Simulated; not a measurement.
# Se4MnAu2, a composed functional: a self-consistent calculation at fixed positions

Program: an electronic-structure code (development build), plane waves with its own PAW datasets. The cell is a known structure type with other elements put in, at an estimated volume. It was generated, and needn't be a real material.

## Input

Lengths are in Å, energies in eV and positions fractional. Keys for the starting density, mixing and convergence are left out.

```yaml
crystal:
  lattice:
    - [0.0, 5.659029, 0.0]
    - [5.659029, 0.0, 0.0]
    - [2.829514, 2.829514, -5.363914]
  atoms:
    - { symbol: Se, position: [0.382, 0.361, 0.766] }
    - { symbol: Se, position: [0.639, 0.148, 0.234] }
    - { symbol: Se, position: [0.852, 0.873, 0.766] }
    - { symbol: Se, position: [0.127, 0.618, 0.234] }
    - { symbol: Mn, position: [0.25, 0.75, 0.5] }
    - { symbol: Au, position: [0.75, 0.25, 0.5] }
    - { symbol: Au, position: [0.0, 0.0, 0.0] }
kpoints:
  mp_grid: { grid: [4, 4, 4], shift: [0.0, 0.0, 0.0] }
magnetization:
  spin_polarized: false
scf:
  occupations: { method: fermi_dirac, width: 0.0125 }
  lower_state_search: "off"
hamiltonian:
  pseudopotentials: { kind: paw }
  xc: { exchange: { rpw86: 0.22, pbe: 0.78 }, correlation: lda }
basis:
  ecutwfc: 420
```

## Result

- Free energy: -52506.8733 eV per cell, -7500.9819 eV per atom (its zero depends on the PAW datasets)
- Energy extrapolated to zero smearing: -52506.8711 eV per cell
- Valence electrons: 117
- k-points at the start of the run: 14
- Spin: not polarised

Electrons near each atom are the smooth valence density's integral over a sphere (radii in Å: Se 1.40, Mn 1.40, Au 1.40). The spheres may overlap, only waves up to 11 Å⁻¹ are summed, and the values aren't ionic charges.

| Atom | Electrons |
|---|---|
| Se 1 | 15.18 |
| Se 2 | 15.18 |
| Se 3 | 15.18 |
| Se 4 | 15.18 |
| Mn 5 | 14.23 |
| Au 6 | 18.19 |
| Au 7 | 18.15 |

Long-wave Fourier components of the smooth valence density, as its integral over the cell times exp(-iG·r), in electrons:

| h k l | d, Å | Re | Im |
|---|---|---|---|
| 0 0 1 | 5.364 | -7.51 | 0.00 |
| 0 1 0 | 5.005 | 14.5 | -5.23 |
| 1 0 0 | 5.005 | 14.5 | 5.23 |
| 0 1 1 | 5.005 | 14.5 | 5.23 |
| 1 0 1 | 5.005 | 14.5 | -5.23 |
| 1 1 1 | 4.002 | -12.0 | 0.00 |
| 1 -1 0 | 4.002 | -12.0 | 0.00 |
| 1 1 0 | 3.207 | 35.5 | 44.8 |
| 1 1 2 | 3.207 | 35.5 | -44.8 |
| 1 -1 1 | 3.207 | 35.5 | 44.8 |
| 1 -1 -1 | 3.207 | 35.5 | -44.8 |
| 0 1 2 | 3.023 | 12.4 | 0.96 |
| 0 1 -1 | 3.023 | 12.4 | -0.96 |
| 1 0 2 | 3.023 | 12.4 | -0.96 |

This state isn't known to be the ground state.
